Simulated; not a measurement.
# Zr2Al4Sb5, r2SCAN: a self-consistent calculation at fixed positions

Program: an electronic-structure code (development build), plane waves with its own PAW datasets. The cell is a known structure type with other elements put in, at an estimated volume. It was generated, and needn't be a real material.

## Input

Lengths are in Å, energies in eV and positions fractional. Keys for the starting density, mixing and convergence are left out.

```yaml
crystal:
  lattice:
    - [4.040248, 0.0, 0.0]
    - [-2.020124, 3.498971, 0.0]
    - [-2.020124, 1.166324, 16.602008]
  atoms:
    - { symbol: Zr, position: [0.6298, 0.3702, 0.8894] }
    - { symbol: Al, position: [0.1752, 0.8248, 0.5256] }
    - { symbol: Al, position: [0.352, 0.648, 0.056] }
    - { symbol: Sb, position: [0.0, 0.0, 0.0] }
    - { symbol: Sb, position: [0.266, 0.734, 0.798] }
    - { symbol: Al, position: [0.0696, 0.9304, 0.2088] }
    - { symbol: Zr, position: [0.8984, 0.1016, 0.6952] }
    - { symbol: Sb, position: [0.5303, 0.4697, 0.5909] }
    - { symbol: Sb, position: [0.3993, 0.6007, 0.1979] }
    - { symbol: Al, position: [0.4502, 0.5498, 0.3506] }
    - { symbol: Sb, position: [0.1283, 0.8717, 0.3849] }
kpoints:
  mp_grid: { grid: [5, 5, 1], shift: [0.5, 0.5, 0.5] }
magnetization:
  spin_polarized: false
scf:
  occupations: { method: fermi_dirac }
  lower_state_search: "off"
hamiltonian:
  pseudopotentials: { kind: paw }
  xc: r2scan
basis:
  ecutwfc: 500
```

## Result

- Free energy: -43042.9894 eV per cell, -3912.9990 eV per atom (its zero depends on the PAW datasets)
- Energy extrapolated to zero smearing: -43042.8815 eV per cell
- Valence electrons: 111
- k-points at the start of the run: 9
- Spin: not polarised

Electrons near each atom are the smooth valence density's integral over a sphere (radii in Å: Zr 1.40, Al 1.40, Sb 1.40). The spheres may overlap, only waves up to 11 Å⁻¹ are summed, and the values aren't ionic charges.

| Atom | Electrons |
|---|---|
| Zr 1 | 10.09 |
| Al 2 | 2.42 |
| Al 3 | 2.53 |
| Sb 4 | 13.55 |
| Sb 5 | 13.51 |
| Al 6 | 2.70 |
| Zr 7 | 10.03 |
| Sb 8 | 13.53 |
| Sb 9 | 13.89 |
| Al 10 | 2.65 |
| Sb 11 | 13.75 |

Long-wave Fourier components of the smooth valence density, as its integral over the cell times exp(-iG·r), in electrons:

| h k l | d, Å | Re | Im |
|---|---|---|---|
| 0 0 1 | 16.602 | 4.35 | 11.2 |
| 0 0 2 | 8.301 | -6.17 | 3.11 |
| 0 0 3 | 5.534 | 4.26 | 4.61 |
| 0 0 4 | 4.151 | -5.21 | 3.63 |
| 0 1 0 | 3.490 | -1.34 | 14.2 |
| 1 0 0 | 3.490 | -1.34 | -14.2 |
| 1 -1 -1 | 3.490 | -1.33 | 14.2 |
| 0 1 1 | 3.465 | 14.1 | -2.50 |
| 1 0 -1 | 3.465 | 14.1 | 2.50 |
| 1 -1 0 | 3.465 | 14.2 | -2.50 |
| 0 1 -1 | 3.369 | -4.88 | -0.63 |
| 1 -1 -2 | 3.369 | -4.87 | -0.63 |
| 1 0 1 | 3.369 | -4.88 | 0.63 |
| 0 0 5 | 3.320 | 34.3 | 5.57 |

This state isn't known to be the ground state.
